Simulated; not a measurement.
# Sn2Zr6, r2SCAN: a self-consistent calculation at fixed positions

Program: an electronic-structure code (development build), plane waves with its own PAW datasets. The cell is strained, with displaced atoms. It was generated, and needn't be a real material.

## Input

Lengths are in Å, energies in eV and positions fractional. Keys for the starting density, mixing and convergence are left out.

```yaml
crystal:
  lattice:
    - [5.602615, -0.017169, 0.042709]
    - [-0.017169, 5.643087, -0.027928]
    - [0.042709, -0.027928, 5.539189]
  atoms:
    - { symbol: Sn, position: [0.013903, 0.00504, 0.001378] }
    - { symbol: Sn, position: [0.518972, 0.514636, 0.500682] }
    - { symbol: Zr, position: [0.249037, 0.990912, 0.48174] }
    - { symbol: Zr, position: [0.475978, 0.780038, 0.978352] }
    - { symbol: Zr, position: [0.735206, 0.011844, 0.482027] }
    - { symbol: Zr, position: [0.50003, 0.265292, 0.002203] }
    - { symbol: Zr, position: [0.994829, 0.504369, 0.731876] }
    - { symbol: Zr, position: [0.011174, 0.478546, 0.256287] }
kpoints:
  mp_grid: { grid: [3, 3, 3], shift: [0.5, 0.5, 0.5] }
magnetization:
  spin_polarized: false
scf:
  occupations: { method: fermi_dirac }
  lower_state_search: "off"
hamiltonian:
  pseudopotentials: { kind: paw }
  xc: r2scan
basis:
  ecutwfc: 500
```

## Result

- Free energy: -37250.2826 eV per cell, -4656.2853 eV per atom (its zero depends on the PAW datasets)
- Energy extrapolated to zero smearing: -37250.1223 eV per cell
- Valence electrons: 100
- k-points at the start of the run: 14
- Spin: not polarised

Electrons near each atom are the smooth valence density's integral over a sphere (radii in Å: Sn 1.40, Zr 1.40). The spheres may overlap, only waves up to 11 Å⁻¹ are summed, and the values aren't ionic charges.

| Atom | Electrons |
|---|---|
| Sn 1 | 12.48 |
| Sn 2 | 12.49 |
| Zr 3 | 10.15 |
| Zr 4 | 10.13 |
| Zr 5 | 10.13 |
| Zr 6 | 10.11 |
| Zr 7 | 10.14 |
| Zr 8 | 10.16 |

Long-wave Fourier components of the smooth valence density, as its integral over the cell times exp(-iG·r), in electrons:

| h k l | d, Å | Re | Im |
|---|---|---|---|
| 0 1 0 | 5.643 | 1.00 | -0.62 |
| 1 0 0 | 5.602 | -0.71 | -1.49 |
| 0 0 1 | 5.538 | -1.43 | -1.12 |
| 1 -1 0 | 3.987 | 0.99 | -0.23 |
| 0 1 -1 | 3.972 | 8.90 | 0.47 |
| 1 0 1 | 3.969 | 3.30 | -4.26 |
| 1 1 0 | 3.964 | 4.99 | -3.89 |
| 0 1 1 | 3.933 | 3.98 | -2.97 |
| 1 0 -1 | 3.909 | 4.65 | -2.18 |
| 1 -1 1 | 3.264 | 1.62 | -0.84 |
| 1 1 1 | 3.229 | 1.76 | 0.78 |
| 1 1 -1 | 3.217 | 0.63 | 0.93 |
| 1 -1 -1 | 3.209 | 0.08 | -0.31 |
| 0 2 0 | 2.821 | 26.7 | 2.09 |

This state isn't known to be the ground state.
